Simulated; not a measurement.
# Er2Sc2S6, a composed functional +U: a self-consistent calculation at fixed positions

Program: an electronic-structure code (development build), plane waves with its own PAW datasets. The cell is a known structure type with other elements put in, at an estimated volume. It was generated, and needn't be a real material.

## Input

Lengths are in Å, energies in eV and positions fractional. Keys for the starting density, mixing and convergence are left out.

```yaml
crystal:
  lattice:
    - [3.710623, 0.0, 0.0]
    - [1.855312, -5.99142, 0.0]
    - [0.0, 0.0, -9.083606]
  atoms:
    - { symbol: Er, position: [0.7484, 0.5032, 0.75] }
    - { symbol: Er, position: [0.2516, 0.4968, 0.25] }
    - { symbol: Sc, position: [0.0, 0.0, 0.0] }
    - { symbol: Sc, position: [0.0, 0.0, 0.5] }
    - { symbol: S, position: [0.35889, 0.28222, 0.9397] }
    - { symbol: S, position: [0.64111, 0.71778, 0.4397] }
    - { symbol: S, position: [0.64111, 0.71778, 0.0603] }
    - { symbol: S, position: [0.35889, 0.28222, 0.5603] }
    - { symbol: S, position: [0.08026, 0.83948, 0.75] }
    - { symbol: S, position: [0.91974, 0.16052, 0.25] }
kpoints:
  mp_grid: { grid: [5, 3, 2], shift: [0.5, 0.5, 0.0] }
magnetization:
  spin_polarized: false
scf:
  occupations: { method: fermi_dirac }
hamiltonian:
  pseudopotentials: { kind: paw }
  xc: { exchange: { rpbe: 0.89, pbe: 0.11 }, correlation: vwn5 }
  hubbard: { projectors: atomic, sites: [{ species: Er, l: f, u_eff: 2.11 }] }
basis:
  ecutwfc: 420
```

## Result

- Free energy: -34224.4448 eV per cell, -3422.4445 eV per atom (its zero depends on the PAW datasets)
- Energy extrapolated to zero smearing: -34224.2735 eV per cell
- Valence electrons: 102
- k-points at the start of the run: 16 (the crystal's symmetry wasn't imposed)
- Spin: not polarised

Electrons near each atom are the smooth valence density's integral over a sphere (radii in Å: Er 1.40, Sc 1.40, S 1.32). The spheres may overlap, only waves up to 11 Å⁻¹ are summed, and the values aren't ionic charges.

| Atom | Electrons |
|---|---|
| Er 1 | 19.93 |
| Er 2 | 19.93 |
| Sc 3 | 9.68 |
| Sc 4 | 9.68 |
| S 5 | 5.46 |
| S 6 | 5.46 |
| S 7 | 5.46 |
| S 8 | 5.46 |
| S 9 | 5.54 |
| S 10 | 5.54 |

Eigenvalues of the Hubbard occupation matrices (for one spin):

- Er 1 4f: 0.03 0.81 0.97 0.98 1.00 1.00 1.00
- Er 2 4f: 0.03 0.81 0.97 0.98 1.00 1.00 1.00

Long-wave Fourier components of the smooth valence density, as its integral over the cell times exp(-iG·r), in electrons:

| h k l | d, Å | Re | Im |
|---|---|---|---|
| 0 1 0 | 5.991 | -18.8 | 0.00 |
| 0 1 1 | 5.001 | -1.91 | 0.00 |
| 0 1 -1 | 5.001 | 1.91 | 0.00 |
| 0 0 2 | 4.542 | -15.2 | 0.00 |
| 0 1 2 | 3.619 | 40.9 | 0.00 |
| 0 1 -2 | 3.619 | 40.9 | 0.00 |
| 1 1 0 | 3.545 | 11.2 | 0.00 |
| 1 0 0 | 3.545 | 11.2 | 0.00 |
| 1 1 1 | 3.302 | 24.0 | 0.00 |
| 1 1 -1 | 3.302 | -24.0 | 0.00 |
| 1 0 1 | 3.302 | -24.0 | 0.00 |
| 1 0 -1 | 3.302 | 24.0 | 0.00 |
| 0 2 0 | 2.996 | 29.3 | 0.00 |
| 0 2 1 | 2.845 | -4.77 | 0.00 |

This state isn't known to be the ground state.
